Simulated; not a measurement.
# Rb4Se6B2, a composed functional: a self-consistent calculation at fixed positions

Program: an electronic-structure code (development build), plane waves with its own PAW datasets. The cell is a known structure type with other elements put in, then strained and with its atoms displaced. It was generated, and needn't be a real material.

## Input

Lengths are in Å, energies in eV and positions fractional. Keys for the starting density, mixing and convergence are left out.

```yaml
crystal:
  lattice:
    - [-0.077272, 6.853313, -0.111729]
    - [7.16042, -3.501125, 0.199632]
    - [-1.422836, 3.566197, -8.023589]
  atoms:
    - { symbol: Rb, position: [0.582797, 0.794082, 0.651187] }
    - { symbol: Rb, position: [0.43328, 0.195366, 0.354437] }
    - { symbol: Rb, position: [0.811727, 0.416713, 0.819374] }
    - { symbol: Rb, position: [0.203655, 0.58268, 0.177234] }
    - { symbol: Se, position: [0.118058, 0.835173, 0.589597] }
    - { symbol: Se, position: [0.912031, 0.167566, 0.397015] }
    - { symbol: Se, position: [0.322474, 0.355894, 0.776835] }
    - { symbol: Se, position: [0.699275, 0.64029, 0.225179] }
    - { symbol: Se, position: [0.201983, 0.995674, 0.008845] }
    - { symbol: Se, position: [0.791821, 0.025846, 0.001691] }
    - { symbol: B, position: [0.104887, 0.038129, 0.821544] }
    - { symbol: B, position: [0.875993, 0.930031, 0.165509] }
kpoints:
  mp_grid: { grid: [3, 3, 3], shift: [0.0, 0.0, 0.5] }
magnetization:
  spin_polarized: false
scf:
  occupations: { method: fermi_dirac }
  lower_state_search: "off"
hamiltonian:
  pseudopotentials: { kind: paw }
  xc: { exchange: { slater: 0.57, b88: 0.43 }, correlation: lyp }
total_charge: 2
basis:
  ecutwfc: 420
```

## Result

- Free energy: -45506.2273 eV per cell, -3792.1856 eV per atom (its zero depends on the PAW datasets)
- Energy extrapolated to zero smearing: -45505.9633 eV per cell
- Valence electrons: 136
- k-points at the start of the run: 14
- Spin: not polarised

Electrons near each atom are the smooth valence density's integral over a sphere (radii in Å: Rb 1.40, Se 1.40, B 1.15). The spheres may overlap, only waves up to 11 Å⁻¹ are summed, and the values aren't ionic charges.

| Atom | Electrons |
|---|---|
| Rb 1 | 7.40 |
| Rb 2 | 7.41 |
| Rb 3 | 7.41 |
| Rb 4 | 7.41 |
| Se 5 | 14.78 |
| Se 6 | 14.70 |
| Se 7 | 14.74 |
| Se 8 | 14.79 |
| Se 9 | 14.96 |
| Se 10 | 14.96 |
| B 11 | 2.56 |
| B 12 | 2.59 |

Long-wave Fourier components of the smooth valence density, as its integral over the cell times exp(-iG·r), in electrons:

| h k l | d, Å | Re | Im |
|---|---|---|---|
| 0 0 1 | 7.935 | 9.96 | -1.73 |
| 0 1 0 | 6.991 | 21.8 | -1.73 |
| 1 -1 1 | 6.000 | 14.9 | 0.90 |
| 0 1 -1 | 5.825 | 2.83 | -1.00 |
| 1 0 0 | 5.813 | 15.5 | -0.62 |
| 1 0 1 | 5.602 | 19.4 | -0.77 |
| 1 -1 0 | 5.558 | 24.9 | -1.24 |
| 0 1 1 | 4.811 | 12.3 | -3.18 |
| 1 -1 2 | 4.266 | -26.3 | 0.94 |
| 1 0 -1 | 4.114 | -22.0 | 4.45 |
| 0 0 2 | 3.968 | -2.00 | -0.85 |
| 1 -2 1 | 3.934 | 5.72 | 1.84 |
| 1 0 2 | 3.896 | 12.7 | -1.83 |
| 1 1 0 | 3.843 | 15.8 | -1.78 |

This state isn't known to be the ground state.
